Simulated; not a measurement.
# Bi2O2Al2, PBEsol with spin-orbit coupling: a self-consistent calculation at fixed positions

Program: an electronic-structure code (development build), plane waves with its own PAW datasets. The cell is a known structure type with other elements put in, at an estimated volume. It was generated, and needn't be a real material.

## Input

Lengths are in Å, energies in eV and positions fractional. Keys for the starting density, mixing and convergence are left out.

```yaml
crystal:
  lattice:
    - [3.616165, 0.0, 0.0]
    - [0.0, 3.616165, 0.0]
    - [0.0, 0.0, 6.841595]
  atoms:
    - { symbol: Bi, position: [0.25, 0.25, 0.1714] }
    - { symbol: Bi, position: [0.75, 0.75, 0.8286] }
    - { symbol: O, position: [0.25, 0.75, 0.0] }
    - { symbol: O, position: [0.75, 0.25, 0.0] }
    - { symbol: Al, position: [0.25, 0.25, 0.6459] }
    - { symbol: Al, position: [0.75, 0.75, 0.3541] }
kpoints:
  mp_grid: { grid: [5, 5, 3], shift: [0.5, 0.5, 0.0] }
magnetization:
  noncollinear: true
  spin_orbit: true
scf:
  occupations: { method: methfessel_paxton, width: 0.0405 }
hamiltonian:
  pseudopotentials: { kind: paw_fr }
  xc: pbesol
basis:
  ecutwfc: 420
```

## Result

- Free energy: -26728.9307 eV per cell, -4454.8218 eV per atom (its zero depends on the PAW datasets)
- Energy extrapolated to zero smearing: -26728.9303 eV per cell
- Valence electrons: 48
- k-points at the start of the run: 12
- Spin: spinor wavefunctions, with every site's spin moment under 0.01 μB

Electrons near each atom are the smooth valence density's integral over a sphere (radii in Å: Bi 1.40, O 0.95, Al 1.40). The spheres may overlap, only waves up to 11 Å⁻¹ are summed, and the values aren't ionic charges.

| Atom | Electrons |
|---|---|
| Bi 1 | 13.25 |
| Bi 2 | 13.25 |
| O 3 | 5.82 |
| O 4 | 5.82 |
| Al 5 | 2.04 |
| Al 6 | 2.04 |

Long-wave Fourier components of the smooth valence density, as its integral over the cell times exp(-iG·r), in electrons:

| h k l | d, Å | Re | Im |
|---|---|---|---|
| 0 0 1 | 6.842 | 20.9 | 0.00 |
| 0 0 2 | 3.421 | -0.94 | 0.00 |
| 0 1 1 | 3.197 | -13.8 | 0.00 |
| 0 1 -1 | 3.197 | 13.8 | 0.00 |
| 1 0 1 | 3.197 | -13.8 | 0.00 |
| 1 0 -1 | 3.197 | 13.8 | 0.00 |
| 1 1 0 | 2.557 | -5.30 | 0.00 |
| 1 -1 0 | 2.557 | 5.30 | 0.00 |
| 0 1 2 | 2.485 | -10.7 | 0.00 |
| 0 1 -2 | 2.485 | 10.7 | 0.00 |
| 1 0 2 | 2.485 | -10.7 | 0.00 |
| 1 0 -2 | 2.485 | 10.7 | 0.00 |
| 1 1 1 | 2.395 | 1.90 | 0.00 |
| 1 1 -1 | 2.395 | 1.90 | 0.00 |

This state isn't known to be the ground state.
